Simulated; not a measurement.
# Ag4S6Pt2, r2SCAN with spin-orbit coupling: a self-consistent calculation at fixed positions

Program: an electronic-structure code (development build), plane waves with its own PAW datasets. The cell is a known structure type with other elements put in, then strained and with its atoms displaced. It was generated, and needn't be a real material.

## Input

Lengths are in Å, energies in eV and positions fractional. Keys for the starting density, mixing and convergence are left out.

```yaml
crystal:
  lattice:
    - [3.092432, 5.486729, -0.140774]
    - [3.307304, -5.612732, 0.146617]
    - [2.997022, 0.114885, -6.565811]
  atoms:
    - { symbol: Ag, position: [0.478297, 0.928676, 0.857123] }
    - { symbol: Ag, position: [0.953402, 0.4818, 0.375626] }
    - { symbol: S, position: [0.800556, 0.046934, 0.564865] }
    - { symbol: S, position: [0.061084, 0.804821, 0.051905] }
    - { symbol: Ag, position: [0.137573, 0.254882, 0.903568] }
    - { symbol: Ag, position: [0.274547, 0.154954, 0.39618] }
    - { symbol: Pt, position: [0.61053, 0.813857, 0.409307] }
    - { symbol: Pt, position: [0.806126, 0.596011, 0.898896] }
    - { symbol: S, position: [0.741906, 0.222429, 0.031131] }
    - { symbol: S, position: [0.216584, 0.730541, 0.539138] }
    - { symbol: S, position: [0.503282, 0.42139, 0.596473] }
    - { symbol: S, position: [0.406802, 0.508251, 0.093144] }
kpoints:
  mp_grid: { grid: [4, 4, 3], shift: [0.0, 0.0, 0.0] }
magnetization:
  noncollinear: true
  spin_orbit: true
scf:
  occupations: { method: fermi_dirac }
hamiltonian:
  pseudopotentials: { kind: paw_fr }
  xc: r2scan
basis:
  ecutwfc: 500
```

## Result

- Free energy: -60839.8727 eV per cell, -5069.9894 eV per atom (its zero depends on the PAW datasets)
- Energy extrapolated to zero smearing: -60839.7769 eV per cell
- Valence electrons: 148
- k-points at the start of the run: 26
- Spin: spinor wavefunctions, with every site's spin moment under 0.01 μB

Electrons near each atom are the smooth valence density's integral over a sphere (radii in Å: Ag 1.40, S 1.32, Pt 1.40). The spheres may overlap, only waves up to 11 Å⁻¹ are summed, and the values aren't ionic charges.

| Atom | Electrons |
|---|---|
| Ag 1 | 18.31 |
| Ag 2 | 18.11 |
| S 3 | 5.78 |
| S 4 | 5.57 |
| Ag 5 | 18.20 |
| Ag 6 | 18.04 |
| Pt 7 | 17.24 |
| Pt 8 | 17.11 |
| S 9 | 5.47 |
| S 10 | 5.54 |
| S 11 | 5.40 |
| S 12 | 5.41 |

Long-wave Fourier components of the smooth valence density, as its integral over the cell times exp(-iG·r), in electrons:

| h k l | d, Å | Re | Im |
|---|---|---|---|
| 0 0 1 | 6.562 | -1.33 | 2.26 |
| 1 -1 0 | 5.541 | -1.12 | 2.44 |
| 0 1 0 | 5.276 | -1.78 | -1.41 |
| 0 1 1 | 5.077 | -5.57 | 4.57 |
| 1 0 0 | 5.034 | -0.73 | -2.35 |
| 1 0 1 | 5.033 | 2.84 | -5.68 |
| 1 -1 1 | 4.347 | -2.12 | -4.38 |
| 1 -1 -1 | 4.128 | 4.13 | -1.85 |
| 0 1 -1 | 3.547 | -0.28 | -9.33 |
| 1 0 -1 | 3.412 | 5.50 | 8.34 |
| 1 0 2 | 3.411 | 7.17 | 4.91 |
| 0 1 2 | 3.369 | 2.25 | 1.59 |
| 0 0 2 | 3.281 | 25.8 | 61.5 |
| 1 -2 0 | 3.202 | 2.01 | 33.7 |

This state isn't known to be the ground state.
